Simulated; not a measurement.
# Hf2CoBr, HSE06: a self-consistent calculation at fixed positions

Program: an electronic-structure code (development build), plane waves with its own PAW datasets. The cell is a known structure type with other elements put in, at an estimated volume. It was generated, and needn't be a real material.

## Input

Lengths are in Å, energies in eV and positions fractional. Keys for the starting density, mixing and convergence are left out.

```yaml
crystal:
  lattice:
    - [3.614254, 0.0, 0.0]
    - [-1.807127, 3.130038, 0.0]
    - [0.0, -2.086689, 6.690406]
  atoms:
    - { symbol: Hf, position: [0.2277, 0.4554, 0.6831] }
    - { symbol: Hf, position: [0.7723, 0.5446, 0.3169] }
    - { symbol: Co, position: [0.5, 0.0, 0.5] }
    - { symbol: Br, position: [0.0, 0.0, 0.0] }
kpoints:
  mp_grid: { grid: [4, 4, 2], shift: [0, 0, 0] }
magnetization:
  spin_polarized: false
scf:
  occupations: { method: methfessel_paxton, width: 0.0182 }
hamiltonian:
  pseudopotentials: { kind: paw }
  xc: hse06
basis:
  ecutwfc: 420
```

## Result

The hybrid ran on the mesh above. Its free energy and density were then corrected to a 6×6×3 mesh, by adding the change that a PBE run showed between the two meshes.

- Free energy: -39353.1999 eV per cell, -9838.3000 eV per atom (its zero depends on the PAW datasets)
- Valence electrons: 76
- k-points at the start of the run: 14
- Spin: not polarised

Electrons near each atom are the smooth valence density's integral over a sphere (radii in Å: Hf 1.40, Co 1.39, Br 1.40). The spheres may overlap, only waves up to 11 Å⁻¹ are summed, and the values aren't ionic charges.

| Atom | Electrons |
|---|---|
| Hf 1 | 24.11 |
| Hf 2 | 24.11 |
| Co 3 | 17.70 |
| Br 4 | 6.21 |

Long-wave Fourier components of the smooth valence density, as its integral over the cell times exp(-iG·r), in electrons:

| h k l | d, Å | Re | Im |
|---|---|---|---|
| 0 0 1 | 6.690 | -29.6 | 0.00 |
| 0 0 2 | 3.345 | -7.94 | 0.00 |
| 0 1 -1 | 3.093 | -5.03 | 0.00 |
| 1 0 0 | 3.093 | -5.03 | 0.00 |
| 1 -1 0 | 3.093 | -5.03 | 0.00 |
| 1 0 -1 | 2.988 | -17.6 | 0.00 |
| 1 -1 1 | 2.988 | -17.6 | 0.00 |
| 0 1 0 | 2.988 | -17.6 | 0.00 |
| 1 0 1 | 2.656 | 40.8 | 0.00 |
| 1 -1 -1 | 2.656 | 40.8 | 0.00 |
| 0 1 -2 | 2.656 | 40.8 | 0.00 |
| 1 0 -2 | 2.468 | 10.0 | 0.00 |
| 1 -1 2 | 2.468 | 10.0 | 0.00 |
| 0 1 1 | 2.468 | 10.0 | 0.00 |

This state isn't known to be the ground state.
